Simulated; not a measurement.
# YMo, LDA: a self-consistent calculation at fixed positions

Program: an electronic-structure code (development build), plane waves with its own PAW datasets. The cell is a known structure type with other elements put in, at an estimated volume. It was generated, and needn't be a real material.

## Input

Lengths are in Å, energies in eV and positions fractional. Keys for the starting density, mixing and convergence are left out.

```yaml
crystal:
  lattice:
    - [0.0, 2.82409687, 2.82409687]
    - [2.82409687, 0.0, 2.82409687]
    - [2.82409687, 2.82409687, 0.0]
  atoms:
    - { symbol: "Y", position: [0.5, 0.5, 0.5] }
    - { symbol: Mo, position: [0.0, 0.0, 0.0], spin: 2, spin_axis: [1.0, 0.0, 0.0] }
kpoints:
  mp_grid: { grid: [6, 6, 6], shift: [0.0, 0.0, 0.0] }
magnetization:
  noncollinear: true
  spin_orbit: false
  spin_spiral: { q: [0.0, 0.0, 0.0] }
scf:
  occupations: { method: gaussian, width: 0.0407 }
hamiltonian:
  pseudopotentials: { kind: paw }
  xc: lda
basis:
  ecutwfc: 420
```

## Result

- Free energy: -8585.5934 eV per cell, -4292.7967 eV per atom (its zero depends on the PAW datasets)
- Energy extrapolated to zero smearing: -8585.5912 eV per cell
- Valence electrons: 25
- k-points at the start of the run: 16
- Spin: spinor wavefunctions

Electrons near each atom are the smooth valence density's integral over a sphere (radii in Å: Y 1.40, Mo 1.40). The spheres may overlap, only waves up to 11 Å⁻¹ are summed, and the values aren't ionic charges. The spin moments are the program's own, under a smooth weight round each atom that overlaps its neighbours', so an atom can show some of a neighbour's spin and they needn't add up to the total. Each is in the spiral's frame at its atom.

| Atom | Electrons | Spin moment (x, y, z), μB |
|---|---|---|
| Y 1 | 9.26 | 0.01, 0.00, 0.00 |
| Mo 2 | 12.67 | 0.05, 0.00, 0.00 |

Long-wave Fourier components of the smooth valence density, as its integral over the cell times exp(-iG·r), in electrons:

| h k l | d, Å | Re | Im |
|---|---|---|---|
| 0 0 1 | 3.261 | 2.58 | 0.00 |
| 0 1 0 | 3.261 | 2.58 | 0.00 |
| 1 0 0 | 3.261 | 2.58 | 0.00 |
| 1 1 1 | 3.261 | 2.58 | 0.00 |
| 0 1 1 | 2.824 | 12.1 | 0.00 |
| 1 0 1 | 2.824 | 12.1 | 0.00 |
| 1 1 0 | 2.824 | 12.1 | 0.00 |
| 0 1 -1 | 1.997 | 7.21 | 0.00 |
| 1 0 -1 | 1.997 | 7.21 | 0.00 |
| 1 1 2 | 1.997 | 7.21 | 0.00 |
| 1 2 1 | 1.997 | 7.21 | 0.00 |
| 1 -1 0 | 1.997 | 7.21 | 0.00 |
| 2 1 1 | 1.997 | 7.21 | 0.00 |
| 0 1 2 | 1.703 | 1.24 | 0.00 |

This state isn't known to be the ground state.
